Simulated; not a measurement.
# Co3Se2Sn2, PBEsol +U: a self-consistent calculation at fixed positions

Program: an electronic-structure code (development build), plane waves with its own PAW datasets. The cell is a known structure type with other elements put in, at an estimated volume. It was generated, and needn't be a real material.

## Input

Lengths are in Å, energies in eV and positions fractional. Keys for the starting density, mixing and convergence are left out.

```yaml
crystal:
  lattice:
    - [2.722571, 4.715627, 0.0]
    - [-2.722571, 4.715627, 0.0]
    - [0.0, -3.143748, 4.447466]
  symmetry: { detect: false, time_reversal: true }
  atoms:
    - { symbol: Co, position: [0.0, 0.0, 0.5], spin: 3.0 }
    - { symbol: Co, position: [0.5, 0.0, 0.5], spin: 3.0 }
    - { symbol: Co, position: [0.0, 0.5, 0.5], spin: 3.0 }
    - { symbol: Se, position: [0.283, 0.283, 0.849] }
    - { symbol: Se, position: [0.717, 0.717, 0.151] }
    - { symbol: Sn, position: [0.5, 0.5, 0.5] }
    - { symbol: Sn, position: [0.0, 0.0, 0.0] }
kpoints:
  mp_grid: { grid: [4, 4, 4], shift: [0.0, 0.0, 0.0] }
magnetization:
  spin_polarized: true
scf:
  occupations: { method: fermi_dirac, width: 0.0309 }
  lower_state_search: standard
hamiltonian:
  pseudopotentials: { kind: paw }
  xc: pbesol
  hubbard:
    projectors: all-electron-ortho-atomic
    sites: [{ species: Co, l: d, u_eff: 3.86 }]
    double_counting: amf
basis:
  ecutwfc: 420
```

## Result

- Free energy: -38029.8037 eV per cell, -5432.8291 eV per atom (its zero depends on the PAW datasets)
- Energy extrapolated to zero smearing: -38029.7991 eV per cell
- Valence electrons: 111
- k-points at the start of the run: 36
- Spin: collinear
- Total spin moment of the cell: about 3.0 μB

Electrons near each atom are the smooth valence density's integral over a sphere (radii in Å: Co 1.39, Se 1.40, Sn 1.40). The spheres may overlap, only waves up to 11 Å⁻¹ are summed, and the values aren't ionic charges. The spin moments are the program's own, from other spheres that don't overlap.

| Atom | Electrons | Spin moment, μB |
|---|---|---|
| Co 1 | 17.14 | 0.98 |
| Co 2 | 17.14 | 0.98 |
| Co 3 | 17.14 | 0.98 |
| Se 4 | 15.51 | -0.01 |
| Se 5 | 15.51 | -0.01 |
| Sn 6 | 12.33 | -0.06 |
| Sn 7 | 12.30 | 0.04 |

Long-wave Fourier components of the smooth valence density, as its integral over the cell times exp(-iG·r), in electrons:

| h k l | d, Å | Re | Im |
|---|---|---|---|
| 0 0 1 | 4.447 | -28.7 | 0.00 |
| 0 1 0 | 4.446 | 9.20 | 0.00 |
| 1 0 0 | 4.446 | 9.20 | 0.00 |
| 1 1 -1 | 4.446 | 9.20 | 0.00 |
| 1 1 0 | 3.851 | -17.3 | 0.00 |
| 0 1 -1 | 3.851 | -17.3 | 0.00 |
| 1 0 -1 | 3.851 | -17.3 | 0.00 |
| 0 1 1 | 2.723 | 16.7 | 0.00 |
| 1 0 1 | 2.723 | 16.7 | 0.00 |
| 1 1 -2 | 2.723 | 16.7 | 0.00 |
| 1 -1 0 | 2.723 | 23.2 | 0.00 |
| 1 2 -1 | 2.723 | 23.2 | 0.00 |
| 2 1 -1 | 2.723 | 23.2 | 0.00 |
| 1 1 1 | 2.322 | -4.77 | 0.00 |

This state isn't known to be the ground state.
